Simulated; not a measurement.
# RuO3La, PBE +U: a self-consistent calculation at fixed positions

Program: an electronic-structure code (development build), plane waves with its own PAW datasets. The cell is a known structure type with other elements put in, at an estimated volume. It was generated, and needn't be a real material.

## Input

Lengths are in Å, energies in eV and positions fractional. Keys for the starting density, mixing and convergence are left out.

```yaml
crystal:
  lattice:
    - [4.12274659, 0.0, 0.0]
    - [0.0, 4.12274659, 0.0]
    - [0.0, 0.0, 4.12274659]
  atoms:
    - { symbol: Ru, position: [0.0, 0.0, 0.0], spin: 5.0 }
    - { symbol: O, position: [0.5, 0.0, 0.0] }
    - { symbol: O, position: [0.0, 0.5, 0.0] }
    - { symbol: O, position: [0.0, 0.0, 0.5] }
    - { symbol: La, position: [0.5, 0.5, 0.5] }
kpoints:
  mp_grid: { grid: [5, 5, 5], shift: [0.0, 0.0, 0.0] }
magnetization:
  spin_polarized: true
scf:
  occupations: { method: fermi_dirac }
hamiltonian:
  pseudopotentials: { kind: paw }
  xc: pbe
  hubbard:
    projectors: all-electron-ortho-atomic
    sites: [{ species: Ru, l: d, u_eff: 3.51 }]
basis:
  ecutwfc: 420
```

## Result

- Free energy: -13830.4287 eV per cell, -2766.0857 eV per atom (its zero depends on the PAW datasets)
- Energy extrapolated to zero smearing: -13830.4182 eV per cell
- Valence electrons: 45
- k-points at the start of the run: 63 (the crystal's symmetry wasn't imposed)
- Spin: collinear
- Total spin moment of the cell: about 1.0 μB

Electrons near each atom are the smooth valence density's integral over a sphere (radii in Å: Ru 1.40, O 0.95, La 1.40). The spheres may overlap, only waves up to 11 Å⁻¹ are summed, and the values aren't ionic charges. The spin moments are the program's own, from other spheres that don't overlap.

| Atom | Electrons | Spin moment, μB |
|---|---|---|
| Ru 1 | 15.36 | 0.62 |
| O 2 | 5.65 | 0.04 |
| O 3 | 5.65 | 0.04 |
| O 4 | 5.65 | 0.04 |
| La 5 | 7.97 | 0.00 |

Eigenvalues of the Hubbard occupation matrices (spin up; spin down):

- Ru 1 4d: 0.34 0.34 0.98 0.98 0.99; 0.26 0.32 0.32 0.96 0.96

Long-wave Fourier components of the smooth valence density, as the integral over the cell of the density times exp(-iG·r), in electrons:

| h k l | d, Å | Re | Im |
|---|---|---|---|
| 0 0 1 | 4.123 | 11.1 | 0.00 |
| 0 1 0 | 4.123 | 11.1 | 0.00 |
| 1 0 0 | 4.123 | 11.1 | 0.00 |
| 0 1 1 | 2.915 | 8.69 | 0.00 |
| 0 1 -1 | 2.915 | 8.58 | 0.00 |
| 1 0 1 | 2.915 | 8.69 | 0.00 |
| 1 0 -1 | 2.915 | 8.58 | 0.00 |
| 1 1 0 | 2.915 | 8.69 | 0.00 |
| 1 -1 0 | 2.915 | 8.58 | 0.00 |
| 1 1 1 | 2.380 | -6.07 | 0.00 |
| 1 1 -1 | 2.380 | -6.15 | 0.00 |
| 1 -1 1 | 2.380 | -6.15 | 0.00 |
| 1 -1 -1 | 2.380 | -6.15 | 0.00 |
| 0 0 2 | 2.061 | 17.0 | 0.00 |

This state isn't known to be the ground state.
